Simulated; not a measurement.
# Ga2Y, r2SCAN: a self-consistent calculation at fixed positions

Program: an electronic-structure code (development build), plane waves with its own PAW datasets. The cell matches entry 1523117 of the Crystallography Open Database, at 0.963 times its volume per atom.

## Input

Lengths are in Å, energies in eV and positions fractional. Keys for the starting density, mixing and convergence are left out.

```yaml
crystal:
  lattice:
    - [4.16475359, 0.0, 0.0]
    - [-2.0823768, 3.60678327, 0.0]
    - [0.0, 0.0, 4.06006688]
  atoms:
    - { symbol: Ga, position: [0.3333, 0.6667, 0.5] }
    - { symbol: Ga, position: [0.6666, 0.3333, 0.5] }
    - { symbol: "Y", position: [0.0, 0.0, 0.0] }
kpoints:
  mp_grid: { grid: [5, 5, 5], shift: [0.0, 0.0, 0.0] }
magnetization:
  spin_polarized: false
scf:
  occupations: { method: cold, width: 0.1306 }
  lower_state_search: "off"
hamiltonian:
  pseudopotentials: { kind: paw }
  xc: r2scan
basis:
  ecutwfc: 500
```

## Result

- Free energy: -11442.5983 eV per cell, -3814.1994 eV per atom (its zero depends on the PAW datasets)
- Energy extrapolated to zero smearing: -11442.6000 eV per cell
- Valence electrons: 37
- k-points at the start of the run: 27
- Spin: not polarised

Electrons near each atom are the smooth valence density's integral over a sphere (radii in Å: Ga 1.40, Y 1.40). The spheres may overlap, only waves up to 11 Å⁻¹ are summed, and the values aren't ionic charges.

| Atom | Electrons |
|---|---|
| Ga 1 | 12.38 |
| Ga 2 | 12.38 |
| Y 3 | 8.92 |

Long-wave Fourier components of the smooth valence density, as its integral over the cell times exp(-iG·r), in electrons:

| h k l | d, Å | Re | Im |
|---|---|---|---|
| 0 0 1 | 4.060 | -14.0 | 0.00 |
| 0 1 0 | 3.607 | -3.76 | 0.00 |
| 1 0 0 | 3.607 | -3.77 | 0.00 |
| 1 -1 0 | 3.607 | -3.77 | 0.00 |
| 0 1 1 | 2.696 | 13.1 | 0.00 |
| 0 1 -1 | 2.696 | 13.1 | 0.00 |
| 1 0 1 | 2.696 | 13.1 | 0.00 |
| 1 0 -1 | 2.696 | 13.1 | 0.00 |
| 1 -1 1 | 2.696 | 13.1 | 0.00 |
| 1 -1 -1 | 2.696 | 13.1 | 0.00 |
| 1 1 0 | 2.082 | 17.3 | 0.00 |
| 1 -2 0 | 2.082 | 17.3 | 0.00 |
| 2 -1 0 | 2.082 | 17.3 | 0.01 |
| 0 0 2 | 2.030 | 16.8 | 0.00 |

This state isn't known to be the ground state.
